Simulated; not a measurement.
# Pr2Ir2Ge2, r2SCAN: a self-consistent calculation at fixed positions

Program: an electronic-structure code (development build), plane waves with its own PAW datasets. The cell is a known structure type with other elements put in, at an estimated volume. It was generated, and needn't be a real material.

## Input

Lengths are in Å, energies in eV and positions fractional. Keys for the starting density, mixing and convergence are left out.

```yaml
crystal:
  lattice:
    - [0.0, 4.291472, 0.0]
    - [4.291472, 0.0, 0.0]
    - [2.145736, 2.145736, -7.386026]
  atoms:
    - { symbol: Pr, position: [0.5829, 0.5829, 0.8342] }
    - { symbol: Pr, position: [0.3329, 0.8329, 0.3342] }
    - { symbol: Ir, position: [0.1686, 0.1686, 0.6628] }
    - { symbol: Ir, position: [0.9186, 0.4186, 0.1628] }
    - { symbol: Ge, position: [0.0, 0.0, 0.0] }
    - { symbol: Ge, position: [0.75, 0.25, 0.5] }
kpoints:
  mp_grid: { grid: [5, 5, 3], shift: [0.0, 0.0, 0.5] }
magnetization:
  spin_polarized: false
scf:
  occupations: { method: gaussian, width: 0.0139 }
  lower_state_search: standard
hamiltonian:
  pseudopotentials: { kind: paw }
  xc: r2scan
basis:
  ecutwfc: 500
```

## Result

- Free energy: -46402.9568 eV per cell, -7733.8261 eV per atom (its zero depends on the PAW datasets)
- Energy extrapolated to zero smearing: -46402.9562 eV per cell
- Valence electrons: 88
- k-points at the start of the run: 24
- Spin: not polarised

Electrons near each atom are the smooth valence density's integral over a sphere (radii in Å: Pr 1.40, Ir 1.40, Ge 1.40). The spheres may overlap, only waves up to 11 Å⁻¹ are summed, and the values aren't ionic charges.

| Atom | Electrons |
|---|---|
| Pr 1 | 10.30 |
| Pr 2 | 10.30 |
| Ir 3 | 16.08 |
| Ir 4 | 16.08 |
| Ge 5 | 13.30 |
| Ge 6 | 13.30 |

Long-wave Fourier components of the smooth valence density, as its integral over the cell times exp(-iG·r), in electrons:

| h k l | d, Å | Re | Im |
|---|---|---|---|
| 0 1 0 | 4.121 | 3.44 | -17.8 |
| 0 1 1 | 4.121 | 3.44 | 17.8 |
| 1 0 0 | 4.121 | 17.8 | 3.44 |
| 1 0 1 | 4.121 | 17.8 | -3.44 |
| 0 0 2 | 3.693 | 3.64 | -8.70 |
| 0 1 2 | 3.235 | -7.23 | -5.84 |
| 0 1 -1 | 3.235 | -7.23 | 5.84 |
| 1 0 2 | 3.235 | 5.84 | -7.23 |
| 1 0 -1 | 3.235 | 5.84 | 7.23 |
| 1 1 0 | 2.807 | 14.0 | -24.5 |
| 1 1 2 | 2.807 | 14.0 | 24.5 |
| 1 -1 1 | 2.807 | 14.0 | 24.5 |
| 1 -1 -1 | 2.807 | 14.0 | -24.5 |
| 0 1 3 | 2.433 | 24.5 | 7.67 |

This state isn't known to be the ground state.
